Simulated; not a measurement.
# S8Pd2P2Na2, r2SCAN: a self-consistent calculation at fixed positions

Program: an electronic-structure code (development build), plane waves with its own PAW datasets. The cell is strained, with displaced atoms. It was generated, and needn't be a real material. It carries a charge of -1 e.

## Input

Lengths are in Å, energies in eV and positions fractional. Keys for the starting density, mixing and convergence are left out.

```yaml
crystal:
  lattice:
    - [-0.19182, 6.98134, -0.011399]
    - [7.247377, -0.19182, -0.014256]
    - [3.539709, 3.404299, -6.173179]
  atoms:
    - { symbol: S, position: [0.315291, 0.506212, 0.695076] }
    - { symbol: S, position: [0.490979, 0.004565, 0.713834] }
    - { symbol: S, position: [0.986777, 0.777602, 0.718996] }
    - { symbol: S, position: [0.797327, 0.264924, 0.75809] }
    - { symbol: S, position: [0.197645, 0.709387, 0.282515] }
    - { symbol: S, position: [0.039988, 0.22466, 0.25223] }
    - { symbol: S, position: [0.511113, 0.009831, 0.284207] }
    - { symbol: S, position: [0.689841, 0.482104, 0.288105] }
    - { symbol: Pd, position: [0.003212, 0.518754, 0.995482] }
    - { symbol: Pd, position: [0.493268, 0.985694, 0.001222] }
    - { symbol: P, position: [0.248598, 0.749017, 0.511443] }
    - { symbol: P, position: [0.753708, 0.255899, 0.494139] }
    - { symbol: Na, position: [0.219404, 0.222846, 0.527315] }
    - { symbol: Na, position: [0.735845, 0.770549, 0.495463] }
kpoints:
  mp_grid: { grid: [3, 3, 3], shift: [0.5, 0.0, 0.5] }
magnetization:
  spin_polarized: false
scf:
  occupations: { method: fermi_dirac }
  lower_state_search: "off"
hamiltonian:
  pseudopotentials: { kind: paw }
  xc: r2scan
total_charge: -1
basis:
  ecutwfc: 500
```

## Result

- Free energy: -25714.8902 eV per cell, -1836.7779 eV per atom (its zero depends on the PAW datasets)
- Energy extrapolated to zero smearing: -25714.8290 eV per cell
- Valence electrons: 113
- k-points at the start of the run: 14
- Spin: not polarised

Electrons near each atom are the smooth valence density's integral over a sphere (radii in Å: S 1.32, Pd 1.40, P 1.39, Na 1.40). The spheres may overlap, only waves up to 11 Å⁻¹ are summed, and the values aren't ionic charges.

| Atom | Electrons |
|---|---|
| S 1 | 5.62 |
| S 2 | 5.74 |
| S 3 | 5.74 |
| S 4 | 5.45 |
| S 5 | 5.58 |
| S 6 | 5.42 |
| S 7 | 5.61 |
| S 8 | 5.65 |
| Pd 9 | 17.63 |
| Pd 10 | 17.79 |
| P 11 | 5.91 |
| P 12 | 5.46 |
| Na 13 | 8.25 |
| Na 14 | 8.24 |

Long-wave Fourier components of the smooth valence density, as the integral over the cell of the density times exp(-iG·r), in electrons:

| h k l | d, Å | Re | Im |
|---|---|---|---|
| 0 1 1 | 6.253 | -1.29 | 1.78 |
| 0 1 0 | 6.231 | 2.22 | 2.42 |
| 0 0 1 | 6.160 | 1.62 | 1.40 |
| 1 0 1 | 6.078 | 1.45 | 1.04 |
| 1 0 0 | 6.060 | 0.13 | -1.56 |
| 1 -1 0 | 5.163 | -34.2 | 0.93 |
| 1 1 1 | 4.892 | -32.4 | 0.56 |
| 1 -1 -1 | 3.958 | -35.1 | -2.34 |
| 1 -1 1 | 3.956 | -35.9 | -1.49 |
| 1 1 2 | 3.841 | -34.8 | 0.02 |
| 1 1 0 | 3.822 | -33.5 | -1.22 |
| 0 2 1 | 3.620 | 38.5 | -1.19 |
| 0 1 2 | 3.578 | -0.14 | 2.95 |
| 0 1 -1 | 3.566 | -2.00 | 0.94 |

This state isn't known to be the ground state.
